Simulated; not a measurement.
# B4La2, r2SCAN: a self-consistent calculation at fixed positions

Program: an electronic-structure code (development build), plane waves with its own PAW datasets. The cell is a known structure type with other elements put in, at an estimated volume. It was generated, and needn't be a real material.

## Input

Lengths are in Å, energies in eV and positions fractional. Keys for the starting density, mixing and convergence are left out.

```yaml
crystal:
  lattice:
    - [5.564719, 0.0, 0.0]
    - [0.0, 3.432275, 0.0]
    - [0.0, 0.0, 4.845918]
  atoms:
    - { symbol: B, position: [0.059, 0.25, 0.639] }
    - { symbol: B, position: [0.441, 0.25, 0.639] }
    - { symbol: B, position: [0.559, 0.75, 0.361] }
    - { symbol: B, position: [0.941, 0.75, 0.361] }
    - { symbol: La, position: [0.25, 0.25, 0.1508] }
    - { symbol: La, position: [0.75, 0.75, 0.8492] }
kpoints:
  mp_grid: { grid: [3, 5, 4], shift: [0.0, 0.0, 0.5] }
magnetization:
  spin_polarized: false
scf:
  occupations: { method: fermi_dirac, width: 0.0106 }
  lower_state_search: "off"
hamiltonian:
  pseudopotentials: { kind: paw }
  xc: r2scan
basis:
  ecutwfc: 500
```

## Result

- Free energy: -13150.3503 eV per cell, -2191.7250 eV per atom (its zero depends on the PAW datasets)
- Energy extrapolated to zero smearing: -13150.3493 eV per cell
- Valence electrons: 34
- k-points at the start of the run: 12
- Spin: not polarised

Electrons near each atom are the smooth valence density's integral over a sphere (radii in Å: B 1.15, La 1.40). The spheres may overlap, only waves up to 11 Å⁻¹ are summed, and the values aren't ionic charges.

| Atom | Electrons |
|---|---|
| B 1 | 2.60 |
| B 2 | 2.60 |
| B 3 | 2.60 |
| B 4 | 2.60 |
| La 5 | 8.53 |
| La 6 | 8.53 |

Long-wave Fourier components of the smooth valence density, as its integral over the cell times exp(-iG·r), in electrons:

| h k l | d, Å | Re | Im |
|---|---|---|---|
| 0 0 1 | 4.846 | 2.50 | 0.00 |
| 1 0 1 | 3.655 | -6.86 | 0.00 |
| 1 0 -1 | 3.655 | 6.86 | 0.00 |
| 1 1 0 | 2.921 | -9.62 | 0.00 |
| 1 -1 0 | 2.921 | 9.62 | 0.00 |
| 0 1 1 | 2.801 | -1.84 | 0.00 |
| 0 1 -1 | 2.801 | 1.84 | 0.00 |
| 2 0 0 | 2.782 | -3.36 | 0.00 |
| 1 1 1 | 2.502 | -2.53 | 0.00 |
| 1 1 -1 | 2.502 | -2.53 | 0.00 |
| 1 -1 1 | 2.502 | 2.53 | 0.00 |
| 1 -1 -1 | 2.502 | 2.53 | 0.00 |
| 0 0 2 | 2.423 | -2.48 | 0.00 |
| 2 0 1 | 2.413 | -4.46 | 0.00 |

This state isn't known to be the ground state.
